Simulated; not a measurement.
# Au2Rb2Sb2, PBE: a self-consistent calculation at fixed positions

Program: an electronic-structure code (development build), plane waves with its own PAW datasets. The cell is a known structure type with other elements put in, at an estimated volume. It was generated, and needn't be a real material.

## Input

Lengths are in Å, energies in eV and positions fractional. Keys for the starting density, mixing and convergence are left out.

```yaml
crystal:
  lattice:
    - [4.869213, 0.0, 0.0]
    - [-2.434607, 4.216866, 0.0]
    - [0.0, 0.0, 9.53939]
  atoms:
    - { symbol: Au, position: [0.0, 0.0, 0.0] }
    - { symbol: Au, position: [0.0, 0.0, 0.5] }
    - { symbol: Rb, position: [0.3333, 0.6667, 0.25] }
    - { symbol: Rb, position: [0.6666, 0.3333, 0.75] }
    - { symbol: Sb, position: [0.3333, 0.6667, 0.75] }
    - { symbol: Sb, position: [0.6666, 0.3333, 0.25] }
kpoints:
  mp_grid: { grid: [4, 4, 2], shift: [0.0, 0.0, 0.5] }
magnetization:
  spin_polarized: false
scf:
  occupations: { method: fermi_dirac, width: 0.0741 }
  lower_state_search: "off"
hamiltonian:
  pseudopotentials: { kind: paw }
  xc: pbe
basis:
  ecutwfc: 420
```

## Result

- Free energy: -45796.0846 eV per cell, -7632.6808 eV per atom (its zero depends on the PAW datasets)
- Energy extrapolated to zero smearing: -45796.0451 eV per cell
- Valence electrons: 86
- k-points at the start of the run: 7
- Spin: not polarised

Electrons near each atom are the smooth valence density's integral over a sphere (radii in Å: Au 1.40, Rb 1.40, Sb 1.40). The spheres may overlap, only waves up to 11 Å⁻¹ are summed, and the values aren't ionic charges.

| Atom | Electrons |
|---|---|
| Au 1 | 17.61 |
| Au 2 | 17.61 |
| Rb 3 | 7.65 |
| Rb 4 | 7.65 |
| Sb 5 | 13.02 |
| Sb 6 | 13.02 |

Long-wave Fourier components of the smooth valence density, as its integral over the cell times exp(-iG·r), in electrons:

| h k l | d, Å | Re | Im |
|---|---|---|---|
| 0 0 2 | 4.770 | -5.06 | 0.00 |
| 0 1 0 | 4.217 | 12.7 | 0.00 |
| 1 -1 0 | 4.217 | 12.6 | -0.01 |
| 1 0 0 | 4.217 | 12.6 | -0.01 |
| 0 1 1 | 3.857 | -9.01 | 0.00 |
| 0 1 -1 | 3.857 | 9.01 | 0.00 |
| 1 0 1 | 3.857 | 9.01 | 0.00 |
| 1 0 -1 | 3.857 | -9.01 | 0.00 |
| 1 -1 1 | 3.857 | -9.01 | 0.00 |
| 1 -1 -1 | 3.857 | 9.01 | 0.00 |
| 0 1 2 | 3.159 | 38.1 | 0.00 |
| 0 1 -2 | 3.159 | 38.1 | 0.00 |
| 1 0 2 | 3.159 | 38.1 | 0.00 |
| 1 0 -2 | 3.159 | 38.1 | 0.00 |

This state isn't known to be the ground state.
